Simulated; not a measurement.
# Mn2Nb, PBE: a self-consistent calculation at fixed positions

Program: an electronic-structure code (development build), plane waves with its own PAW datasets. The cell is a known structure type with other elements put in, at an estimated volume. It was generated, and needn't be a real material.

## Input

Lengths are in Å, energies in eV and positions fractional. Keys for the starting density, mixing and convergence are left out.

```yaml
crystal:
  lattice:
    - [0.0, 3.26349792, 0.0]
    - [3.26349792, 0.0, 0.0]
    - [1.63174896, 1.63174896, -4.10519131]
  atoms:
    - { symbol: Mn, position: [0.333, 0.333, 0.334] }
    - { symbol: Mn, position: [0.667, 0.667, 0.666] }
    - { symbol: Nb, position: [0.0, 0.0, 0.0] }
kpoints:
  mp_grid: { grid: [6, 6, 5], shift: [0.0, 0.0, 0.0] }
magnetization:
  spin_polarized: false
scf:
  occupations: { method: gaussian, width: 0.0102 }
  lower_state_search: "off"
hamiltonian:
  pseudopotentials: { kind: paw }
  xc: pbe
basis:
  ecutwfc: 420
```

## Result

- Free energy: -12349.0066 eV per cell, -4116.3355 eV per atom (its zero depends on the PAW datasets)
- Energy extrapolated to zero smearing: -12349.0064 eV per cell
- Valence electrons: 43
- k-points at the start of the run: 55
- Spin: not polarised

Electrons near each atom are the smooth valence density's integral over a sphere (radii in Å: Mn 1.40, Nb 1.40). The spheres may overlap, only waves up to 11 Å⁻¹ are summed, and the values aren't ionic charges.

| Atom | Electrons |
|---|---|
| Mn 1 | 14.69 |
| Mn 2 | 14.69 |
| Nb 3 | 11.49 |

Long-wave Fourier components of the smooth valence density, as its integral over the cell times exp(-iG·r), in electrons:

| h k l | d, Å | Re | Im |
|---|---|---|---|
| 0 0 1 | 4.105 | -3.26 | 0.00 |
| 0 1 0 | 3.033 | -3.60 | 0.00 |
| 0 1 1 | 3.033 | -3.61 | 0.00 |
| 1 0 0 | 3.033 | -3.60 | 0.00 |
| 1 0 1 | 3.033 | -3.61 | 0.00 |
| 1 1 1 | 2.308 | 21.8 | 0.00 |
| 1 -1 0 | 2.308 | 21.8 | 0.00 |
| 0 1 2 | 2.097 | 19.6 | 0.00 |
| 0 1 -1 | 2.097 | 19.6 | 0.00 |
| 1 0 2 | 2.097 | 19.6 | 0.00 |
| 1 0 -1 | 2.097 | 19.6 | 0.00 |
| 0 0 2 | 2.053 | -3.61 | 0.00 |
| 1 1 0 | 2.012 | -3.76 | 0.00 |
| 1 1 2 | 2.012 | -3.76 | 0.00 |

This state isn't known to be the ground state.
